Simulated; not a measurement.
# Ag4S3, r2SCAN: a self-consistent calculation at fixed positions

Program: an electronic-structure code (development build), plane waves with its own PAW datasets. The cell is a known structure type with other elements put in, then strained and with its atoms displaced. It was generated, and needn't be a real material.

## Input

Lengths are in Å, energies in eV and positions fractional. Keys for the starting density, mixing and convergence are left out.

```yaml
crystal:
  lattice:
    - [1.82622, 3.209792, 0.05952]
    - [-1.935274, 3.272754, 0.001108]
    - [0.220218, -2.050665, 11.624215]
  atoms:
    - { symbol: Ag, position: [0.249358, 0.098971, 0.436265] }
    - { symbol: Ag, position: [0.906208, 0.781369, 0.582063] }
    - { symbol: Ag, position: [0.344045, 0.237035, 0.852696] }
    - { symbol: Ag, position: [0.64985, 0.784661, 0.138957] }
    - { symbol: S, position: [0.964982, 0.061306, 0.992774] }
    - { symbol: S, position: [0.393497, 0.503773, 0.257691] }
    - { symbol: S, position: [0.524641, 0.65536, 0.712615] }
kpoints:
  mp_grid: { grid: [6, 6, 2], shift: [0.5, 0.5, 0.5] }
magnetization:
  spin_polarized: false
scf:
  occupations: { method: fermi_dirac }
  lower_state_search: "off"
hamiltonian:
  pseudopotentials: { kind: paw }
  xc: r2scan
basis:
  ecutwfc: 500
```

## Result

- Free energy: -33131.9304 eV per cell, -4733.1329 eV per atom (its zero depends on the PAW datasets)
- Energy extrapolated to zero smearing: -33131.8523 eV per cell
- Valence electrons: 94
- k-points at the start of the run: 36
- Spin: not polarised

Electrons near each atom are the smooth valence density's integral over a sphere (radii in Å: Ag 1.40, S 1.32). The spheres may overlap, only waves up to 11 Å⁻¹ are summed, and the values aren't ionic charges.

| Atom | Electrons |
|---|---|
| Ag 1 | 17.92 |
| Ag 2 | 18.10 |
| Ag 3 | 18.00 |
| Ag 4 | 17.98 |
| S 5 | 5.18 |
| S 6 | 5.20 |
| S 7 | 5.33 |

Long-wave Fourier components of the smooth valence density, as its integral over the cell times exp(-iG·r), in electrons:

| h k l | d, Å | Re | Im |
|---|---|---|---|
| 0 0 1 | 11.639 | -5.97 | 2.61 |
| 0 0 2 | 5.819 | 8.43 | -4.04 |
| 0 0 3 | 3.880 | -25.5 | 0.26 |
| 0 1 0 | 3.280 | 15.6 | 6.47 |
| 0 1 -1 | 3.253 | -15.3 | -2.75 |
| 1 1 -1 | 3.220 | 14.3 | 0.29 |
| 1 0 0 | 3.201 | -6.37 | -6.88 |
| 1 1 0 | 3.196 | -29.9 | 1.20 |
| 1 0 -1 | 3.131 | -21.1 | 1.58 |
| 0 1 1 | 3.069 | 2.24 | -8.00 |
| 1 0 1 | 3.044 | -9.21 | 11.3 |
| 1 1 -2 | 3.018 | -8.37 | -1.51 |
| 0 1 -2 | 3.005 | -27.3 | -4.57 |
| 1 1 1 | 2.961 | -15.5 | -0.50 |

This state isn't known to be the ground state.
